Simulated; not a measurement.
# Ru2Br6Cs2, r2SCAN +U: a self-consistent calculation at fixed positions

Program: an electronic-structure code (development build), plane waves with its own PAW datasets. The cell is a known structure type with other elements put in, at an estimated volume. It was generated, and needn't be a real material.

## Input

Lengths are in Å, energies in eV and positions fractional. Keys for the starting density, mixing and convergence are left out.

```yaml
crystal:
  lattice:
    - [0.0, 7.49384061, 0.0]
    - [7.49384061, 0.0, 0.0]
    - [3.74692031, 3.74692031, -5.44913672]
  atoms:
    - { symbol: Ru, position: [0.5, 0.5, 0.0] }
    - { symbol: Br, position: [0.225, 0.225, 0.55] }
    - { symbol: Br, position: [0.775, 0.775, 0.45] }
    - { symbol: Cs, position: [0.75, 0.25, 0.5] }
    - { symbol: Cs, position: [0.25, 0.75, 0.5] }
    - { symbol: Br, position: [0.273, 0.273, 0.0] }
    - { symbol: Br, position: [0.273, 0.727, 0.0] }
    - { symbol: Br, position: [0.727, 0.727, 0.0] }
    - { symbol: Br, position: [0.727, 0.273, 0.0] }
    - { symbol: Ru, position: [0.0, 0.0, 0.0] }
kpoints:
  mp_grid: { grid: [3, 3, 4], shift: [0.0, 0.0, 0.0] }
magnetization:
  spin_polarized: false
scf:
  occupations: { method: gaussian, width: 0.086 }
  lower_state_search: "off"
hamiltonian:
  pseudopotentials: { kind: paw }
  xc: r2scan
  hubbard:
    projectors: all-electron-ortho-atomic
    sites: [{ species: Ru, l: d, u_eff: 1.57 }]
basis:
  ecutwfc: 500
```

## Result

- Free energy: -39915.1950 eV per cell, -3991.5195 eV per atom (its zero depends on the PAW datasets)
- Energy extrapolated to zero smearing: -39915.1936 eV per cell
- Valence electrons: 92
- k-points at the start of the run: 14
- Spin: not polarised

Electrons near each atom are the smooth valence density's integral over a sphere (radii in Å: Ru 1.40, Br 1.40, Cs 1.40). The spheres may overlap, only waves up to 11 Å⁻¹ are summed, and the values aren't ionic charges.

| Atom | Electrons |
|---|---|
| Ru 1 | 15.08 |
| Br 2 | 6.17 |
| Br 3 | 6.17 |
| Cs 4 | 6.68 |
| Cs 5 | 6.68 |
| Br 6 | 6.20 |
| Br 7 | 6.20 |
| Br 8 | 6.20 |
| Br 9 | 6.20 |
| Ru 10 | 14.66 |

Eigenvalues of the Hubbard occupation matrices (for one spin):

- Ru 1 4d: 0.21 0.38 0.98 0.99 0.99
- Ru 10 4d: 0.18 0.32 0.99 0.99 1.00

Long-wave Fourier components of the smooth valence density, as its integral over the cell times exp(-iG·r), in electrons:

| h k l | d, Å | Re | Im |
|---|---|---|---|
| 0 1 0 | 6.175 | -1.54 | 0.00 |
| 1 0 0 | 6.175 | -1.54 | 0.00 |
| 0 1 1 | 6.175 | -1.54 | 0.00 |
| 1 0 1 | 6.175 | -1.54 | 0.00 |
| 0 0 1 | 5.449 | 25.7 | 0.00 |
| 1 -1 0 | 5.299 | 25.4 | 0.00 |
| 1 1 1 | 5.299 | 25.4 | 0.00 |
| 1 1 0 | 3.799 | 24.0 | 0.00 |
| 1 -1 1 | 3.799 | 24.0 | 0.00 |
| 1 -1 -1 | 3.799 | 24.0 | 0.00 |
| 1 1 2 | 3.799 | 24.0 | 0.00 |
| 0 2 1 | 3.747 | 23.7 | 0.00 |
| 2 0 1 | 3.747 | 23.7 | 0.00 |
| 0 1 2 | 3.269 | -5.20 | 0.00 |

This state isn't known to be the ground state.
